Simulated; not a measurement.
# Pd2F4, LDA +U: a self-consistent calculation at fixed positions

Program: an electronic-structure code (development build), plane waves with its own PAW datasets. The cell is a known structure type with other elements put in, at an estimated volume. It was generated, and needn't be a real material.

## Input

Lengths are in Å, energies in eV and positions fractional. Keys for the starting density, mixing and convergence are left out.

```yaml
crystal:
  lattice:
    - [5.17468202, 0.0, 0.0]
    - [0.0, 5.17468202, 0.0]
    - [0.0, 0.0, 3.4015859]
  atoms:
    - { symbol: Pd, position: [0.0, 0.0, 0.0], spin: 2.0 }
    - { symbol: Pd, position: [0.5, 0.5, 0.5], spin: 2.0 }
    - { symbol: F, position: [0.304, 0.304, 0.0] }
    - { symbol: F, position: [0.696, 0.696, 0.0] }
    - { symbol: F, position: [0.804, 0.196, 0.5] }
    - { symbol: F, position: [0.196, 0.804, 0.5] }
kpoints:
  mp_grid: { grid: [4, 4, 5], shift: [0.5, 0.5, 0.0] }
magnetization:
  spin_polarized: true
scf:
  occupations: { method: fermi_dirac }
hamiltonian:
  pseudopotentials: { kind: paw }
  xc: lda
  hubbard:
    projectors: all-electron-ortho-atomic
    sites: [{ species: Pd, l: d, u_eff: 2.03 }]
basis:
  ecutwfc: 420
```

## Result

- Free energy: -16857.2122 eV per cell, -2809.5354 eV per atom (its zero depends on the PAW datasets)
- Energy extrapolated to zero smearing: -16857.2110 eV per cell
- Valence electrons: 64
- k-points at the start of the run: 40 (the crystal's symmetry wasn't imposed)
- Spin: collinear
- Total spin moment of the cell: about 0.0 μB

Electrons near each atom are the smooth valence density's integral over a sphere (radii in Å: Pd 1.40, F 0.96). The spheres may overlap, only waves up to 11 Å⁻¹ are summed, and the values aren't ionic charges. The spin moments are the program's own, from other spheres that don't overlap.

| Atom | Electrons | Spin moment, μB |
|---|---|---|
| Pd 1 | 16.81 | -1.26 |
| Pd 2 | 16.81 | 1.26 |
| F 3 | 6.61 | 0.08 |
| F 4 | 6.61 | 0.08 |
| F 5 | 6.61 | -0.08 |
| F 6 | 6.61 | -0.08 |

Long-wave Fourier components of the smooth valence density, as its integral over the cell times exp(-iG·r), in electrons:

| h k l | d, Å | Re | Im |
|---|---|---|---|
| 1 1 0 | 3.659 | 28.6 | 0.00 |
| 1 -1 0 | 3.659 | 28.6 | 0.00 |
| 0 1 1 | 2.842 | 15.0 | 0.00 |
| 0 1 -1 | 2.842 | 15.0 | 0.00 |
| 1 0 1 | 2.842 | 15.0 | 0.00 |
| 1 0 -1 | 2.842 | 15.0 | 0.00 |
| 0 2 0 | 2.587 | 4.91 | 0.00 |
| 2 0 0 | 2.587 | 4.91 | 0.00 |
| 1 1 1 | 2.491 | -17.1 | 0.00 |
| 1 1 -1 | 2.491 | -17.1 | 0.00 |
| 1 -1 1 | 2.491 | 17.1 | 0.00 |
| 1 -1 -1 | 2.491 | 17.1 | 0.00 |
| 1 2 0 | 2.314 | 10.7 | 0.00 |
| 1 -2 0 | 2.314 | -10.7 | 0.00 |

This state isn't known to be the ground state.
